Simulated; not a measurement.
# O8W2K4, r2SCAN: a self-consistent calculation at fixed positions

Program: an electronic-structure code (development build), plane waves with its own PAW datasets. The cell is a slab in vacuum. It was generated, and needn't be a real material.

## Input

Lengths are in Å, energies in eV and positions fractional. Keys for the starting density, mixing and convergence are left out.

```yaml
crystal:
  lattice:
    - [7.069211, 0.0, 0.0]
    - [-2.764388, -5.624902, 0.0]
    - [0.0, 0.0, 15.9594]
  atoms:
    - { symbol: O, position: [0.926932, 0.541482, 0.335301] }
    - { symbol: O, position: [0.451767, 0.801375, 0.227168] }
    - { symbol: W, position: [0.689027, 0.420771, 0.399379] }
    - { symbol: W, position: [0.703748, 0.925908, 0.162706] }
    - { symbol: O, position: [0.43995, 0.292035, 0.349416] }
    - { symbol: O, position: [0.952455, 0.060753, 0.218725] }
    - { symbol: O, position: [0.17028, 0.406756, 0.034293] }
    - { symbol: O, position: [0.687284, 0.159635, 0.095441] }
    - { symbol: O, position: [0.681102, 0.67544, 0.09888] }
    - { symbol: O, position: [0.172785, 0.923317, 0.032896] }
    - { symbol: K, position: [0.012582, 0.080153, 0.389523] }
    - { symbol: K, position: [0.376104, 0.262743, 0.176629] }
    - { symbol: K, position: [0.34928, 0.751653, 0.398432] }
    - { symbol: K, position: [0.030137, 0.591974, 0.167518] }
kpoints:
  mp_grid: { grid: [3, 3, 1], shift: [0.0, 0.5, 0.0] }
magnetization:
  spin_polarized: false
scf:
  occupations: { method: fermi_dirac }
  lower_state_search: "off"
hamiltonian:
  pseudopotentials: { kind: paw }
  xc: r2scan
total_charge: 2
basis:
  ecutwfc: 500
```

## Result

- Free energy: -31498.8607 eV per cell, -2249.9186 eV per atom (its zero depends on the PAW datasets)
- Energy extrapolated to zero smearing: -31498.4863 eV per cell
- Valence electrons: 110
- k-points at the start of the run: 5
- Spin: not polarised

Electrons near each atom are the smooth valence density's integral over a sphere (radii in Å: O 0.95, W 1.40, K 1.40). The spheres may overlap, only waves up to 11 Å⁻¹ are summed, and the values aren't ionic charges.

| Atom | Electrons |
|---|---|
| O 1 | 5.62 |
| O 2 | 5.62 |
| W 3 | 12.80 |
| W 4 | 13.38 |
| O 5 | 5.68 |
| O 6 | 5.71 |
| O 7 | 5.02 |
| O 8 | 5.53 |
| O 9 | 5.59 |
| O 10 | 5.02 |
| K 11 | 7.79 |
| K 12 | 7.81 |
| K 13 | 7.78 |
| K 14 | 7.81 |

Long-wave Fourier components of the smooth valence density, as its integral over the cell times exp(-iG·r), in electrons:

| h k l | d, Å | Re | Im |
|---|---|---|---|
| 0 0 1 | 15.959 | 8.08 | -76.1 |
| 0 0 2 | 7.980 | -9.09 | -5.63 |
| 1 0 0 | 6.344 | -2.07 | 9.53 |
| 1 0 1 | 5.896 | 12.8 | 1.47 |
| 1 0 -1 | 5.896 | -7.02 | -4.53 |
| 0 1 0 | 5.625 | 0.91 | -0.73 |
| 1 -1 0 | 5.614 | 0.91 | 0.35 |
| 0 0 3 | 5.320 | -3.84 | -31.3 |
| 0 1 1 | 5.305 | 10.4 | 2.50 |
| 0 1 -1 | 5.305 | 9.62 | 6.99 |
| 1 -1 1 | 5.296 | 3.98 | 10.4 |
| 1 -1 -1 | 5.296 | -0.38 | 12.4 |
| 1 0 2 | 4.966 | 8.03 | -4.30 |
| 1 0 -2 | 4.966 | -3.60 | -5.98 |

This state isn't known to be the ground state.
